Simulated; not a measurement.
# AlS8Mo4Ti, a composed functional: a self-consistent calculation at fixed positions

Program: an electronic-structure code (development build), plane waves with its own PAW datasets. The cell is a crystal's, with a point defect. It was generated, and needn't be a real material.

## Input

Lengths are in Å, energies in eV and positions fractional. Keys for the starting density, mixing and convergence are left out.

```yaml
crystal:
  lattice:
    - [0.075794, 5.071607, 4.963705]
    - [5.083627, 0.041064, 4.998435]
    - [5.03499, 5.057701, 0.0897]
  atoms:
    - { symbol: Al, position: [0.019038, 0.998316, 0.023195] }
    - { symbol: S, position: [0.637298, 0.645343, 0.649835] }
    - { symbol: S, position: [0.077691, 0.632809, 0.670557] }
    - { symbol: S, position: [0.641874, 0.619313, 0.119081] }
    - { symbol: S, position: [0.620098, 0.099378, 0.626233] }
    - { symbol: S, position: [0.142121, 0.14589, 0.117168] }
    - { symbol: S, position: [0.584645, 0.158037, 0.130242] }
    - { symbol: S, position: [0.132237, 0.123343, 0.617656] }
    - { symbol: S, position: [0.165062, 0.593472, 0.123723] }
    - { symbol: Mo, position: [0.383814, 0.389456, 0.41279] }
    - { symbol: Mo, position: [0.81797, 0.416508, 0.365037] }
    - { symbol: Mo, position: [0.380919, 0.415539, 0.794701] }
    - { symbol: Mo, position: [0.410718, 0.812907, 0.413675] }
    - { symbol: Ti, position: [0.91451, 0.386985, 0.913185] }
kpoints:
  mp_grid: { grid: [3, 3, 3], shift: [0.0, 0.5, 0.0] }
magnetization:
  spin_polarized: false
scf:
  occupations: { method: fermi_dirac }
  lower_state_search: "off"
hamiltonian:
  pseudopotentials: { kind: paw }
  xc:
    exchange: { pbe: { weight: 1.0, kappa: 1.044, mu: 0.202 } }
    correlation: lyp
basis:
  ecutwfc: 420
```

## Result

- Free energy: -30027.2586 eV per cell, -2144.8042 eV per atom (its zero depends on the PAW datasets)
- Energy extrapolated to zero smearing: -30027.0941 eV per cell
- Valence electrons: 119
- k-points at the start of the run: 14
- Spin: not polarised

Electrons near each atom are the smooth valence density's integral over a sphere (radii in Å: Al 1.40, S 1.32, Mo 1.40, Ti 1.40). The spheres may overlap, only waves up to 11 Å⁻¹ are summed, and the values aren't ionic charges.

| Atom | Electrons |
|---|---|
| Al 1 | 2.62 |
| S 2 | 5.42 |
| S 3 | 5.85 |
| S 4 | 5.89 |
| S 5 | 5.44 |
| S 6 | 5.71 |
| S 7 | 5.38 |
| S 8 | 5.43 |
| S 9 | 5.44 |
| Mo 10 | 12.75 |
| Mo 11 | 12.79 |
| Mo 12 | 12.85 |
| Mo 13 | 12.63 |
| Ti 14 | 11.86 |

Long-wave Fourier components of the smooth valence density, as its integral over the cell times exp(-iG·r), in electrons:

| h k l | d, Å | Re | Im |
|---|---|---|---|
| 1 1 1 | 5.853 | -17.4 | -0.32 |
| 0 1 0 | 5.790 | -31.4 | -15.8 |
| 1 0 0 | 5.736 | -12.5 | -6.75 |
| 0 0 1 | 5.714 | -12.1 | -3.08 |
| 1 0 1 | 5.044 | 21.0 | 8.85 |
| 0 1 1 | 5.020 | 2.39 | -9.35 |
| 1 1 0 | 4.935 | 1.85 | -9.71 |
| 1 1 2 | 3.567 | 10.1 | -6.71 |
| 1 2 1 | 3.564 | -3.74 | 4.95 |
| 1 -1 0 | 3.549 | -3.33 | 2.53 |
| 2 1 1 | 3.547 | 8.39 | -8.41 |
| 0 1 -1 | 3.508 | -3.73 | -3.40 |
| 1 0 -1 | 3.476 | 11.0 | 0.73 |
| 2 1 2 | 3.055 | 7.68 | 10.2 |

This state isn't known to be the ground state.
